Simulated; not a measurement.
# ZnI2, PBE: a self-consistent calculation at fixed positions

Program: an electronic-structure code (development build), plane waves with its own PAW datasets. The cell is a known structure type with other elements put in, then strained and with its atoms displaced. It was generated, and needn't be a real material.

## Input

Lengths are in Å, energies in eV and positions fractional. Keys for the starting density, mixing and convergence are left out.

```yaml
crystal:
  lattice:
    - [1.934239, 3.447106, 0.003547]
    - [-2.035281, 3.505443, -0.012317]
    - [0.025639, -0.008184, 6.3834]
  atoms:
    - { symbol: Zn, position: [0.008304, 0.000318, 0.985226] }
    - { symbol: I, position: [0.340458, 0.331026, 0.246784] }
    - { symbol: I, position: [0.683799, 0.66933, 0.751811] }
kpoints:
  mp_grid: { grid: [5, 5, 3], shift: [0.0, 0.5, 0.5] }
magnetization:
  spin_polarized: false
scf:
  occupations: { method: fermi_dirac }
  lower_state_search: "off"
hamiltonian:
  pseudopotentials: { kind: paw }
  xc: pbe
basis:
  ecutwfc: 420
```

## Result

- Free energy: -18346.0943 eV per cell, -6115.3648 eV per atom (its zero depends on the PAW datasets)
- Energy extrapolated to zero smearing: -18346.0943 eV per cell
- Valence electrons: 46
- k-points at the start of the run: 38
- Spin: not polarised

Electrons near each atom are the smooth valence density's integral over a sphere (radii in Å: Zn 1.40, I 1.40). The spheres may overlap, only waves up to 11 Å⁻¹ are summed, and the values aren't ionic charges.

| Atom | Electrons |
|---|---|
| Zn 1 | 11.10 |
| I 2 | 15.11 |
| I 3 | 15.15 |

Long-wave Fourier components of the smooth valence density, as the integral over the cell of the density times exp(-iG·r), in electrons:

| h k l | d, Å | Re | Im |
|---|---|---|---|
| 0 0 1 | 6.383 | 11.3 | 0.96 |
| 0 1 0 | 3.490 | -2.04 | -0.01 |
| 1 1 0 | 3.475 | -3.24 | 0.46 |
| 1 0 0 | 3.404 | -1.63 | 0.34 |
| 0 0 2 | 3.192 | -12.7 | 1.42 |
| 0 1 -1 | 3.073 | 26.3 | -0.91 |
| 1 1 -1 | 3.055 | -9.07 | 0.19 |
| 0 1 1 | 3.052 | -9.71 | 0.71 |
| 1 1 1 | 3.049 | 25.5 | -0.91 |
| 1 0 1 | 3.010 | -9.61 | 1.64 |
| 1 0 -1 | 2.996 | 25.9 | -2.64 |
| 0 1 -2 | 2.365 | 15.3 | -1.46 |
| 1 1 -2 | 2.353 | 15.1 | -2.41 |
| 1 1 2 | 2.348 | 16.1 | 0.36 |

This state isn't known to be the ground state.
